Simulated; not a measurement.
# Sm2P2Br2Mn2Ba2Ge2, r2SCAN: a self-consistent calculation at fixed positions

Program: an electronic-structure code (development build), plane waves with its own PAW datasets. The cell is a stack of two films. It was generated, and needn't be a real material.

## Input

Lengths are in Å, energies in eV and positions fractional. Keys for the starting density, mixing and convergence are left out.

```yaml
crystal:
  lattice:
    - [7.840816, 0.015605, 0.076747]
    - [-0.009047, -4.527853, -0.02243]
    - [0.094842, 0.04781, 9.574899]
  atoms:
    - { symbol: Sm, position: [0.972659, 0.175315, 0.104366] }
    - { symbol: Sm, position: [0.62869, 0.664335, 0.322871] }
    - { symbol: P, position: [0.796864, 0.664297, 0.11112] }
    - { symbol: P, position: [0.797338, 0.166457, 0.323895] }
    - { symbol: Br, position: [0.424428, 0.174318, 0.109346] }
    - { symbol: Br, position: [0.169602, 0.662287, 0.315371] }
    - { symbol: Mn, position: [0.582824, 0.766666, 0.59935] }
    - { symbol: Mn, position: [0.576947, 0.270126, 0.865376] }
    - { symbol: Ba, position: [0.252548, 0.778748, 0.859945] }
    - { symbol: Ba, position: [0.91412, 0.27498, 0.593027] }
    - { symbol: Ge, position: [0.76214, 0.759373, 0.871492] }
    - { symbol: Ge, position: [0.39643, 0.280251, 0.602058] }
kpoints:
  mp_grid: { grid: [3, 4, 2], shift: [0.5, 0.5, 0.5] }
magnetization:
  spin_polarized: false
scf:
  occupations: { method: fermi_dirac }
  lower_state_search: standard
hamiltonian:
  pseudopotentials: { kind: paw }
  xc: r2scan
basis:
  ecutwfc: 500
```

## Result

- Free energy: -51954.4972 eV per cell, -4329.5414 eV per atom (its zero depends on the PAW datasets)
- Energy extrapolated to zero smearing: -51954.1590 eV per cell
- Valence electrons: 134
- k-points at the start of the run: 12
- Spin: not polarised

Electrons near each atom are the smooth valence density's integral over a sphere (radii in Å: Sm 1.40, P 1.39, Br 1.40, Mn 1.40, Ba 1.40, Ge 1.40). The spheres may overlap, only waves up to 11 Å⁻¹ are summed, and the values aren't ionic charges.

| Atom | Electrons |
|---|---|
| Sm 1 | 13.89 |
| Sm 2 | 13.98 |
| P 3 | 4.84 |
| P 4 | 4.80 |
| Br 5 | 6.09 |
| Br 6 | 6.06 |
| Mn 7 | 14.14 |
| Mn 8 | 14.06 |
| Ba 9 | 7.35 |
| Ba 10 | 7.39 |
| Ge 11 | 12.90 |
| Ge 12 | 12.71 |

Long-wave Fourier components of the smooth valence density, as its integral over the cell times exp(-iG·r), in electrons:

| h k l | d, Å | Re | Im |
|---|---|---|---|
| 0 0 1 | 9.573 | 3.56 | 9.00 |
| 1 0 0 | 7.840 | -23.1 | 27.7 |
| 1 0 1 | 6.125 | 14.9 | -14.4 |
| 1 0 -1 | 6.008 | 14.8 | 23.4 |
| 0 0 2 | 4.787 | -1.76 | -2.36 |
| 0 1 0 | 4.528 | -2.68 | -0.46 |
| 1 0 2 | 4.122 | -11.1 | -9.27 |
| 0 1 -1 | 4.109 | 6.43 | -8.42 |
| 0 1 1 | 4.077 | 10.7 | -5.26 |
| 1 0 -2 | 4.050 | 15.0 | 4.11 |
| 1 -1 0 | 3.927 | 21.1 | 3.92 |
| 2 0 0 | 3.920 | 7.00 | -6.94 |
| 1 1 0 | 3.914 | -6.94 | -7.08 |
| 1 -1 1 | 3.657 | 6.94 | -11.8 |

This state isn't known to be the ground state.
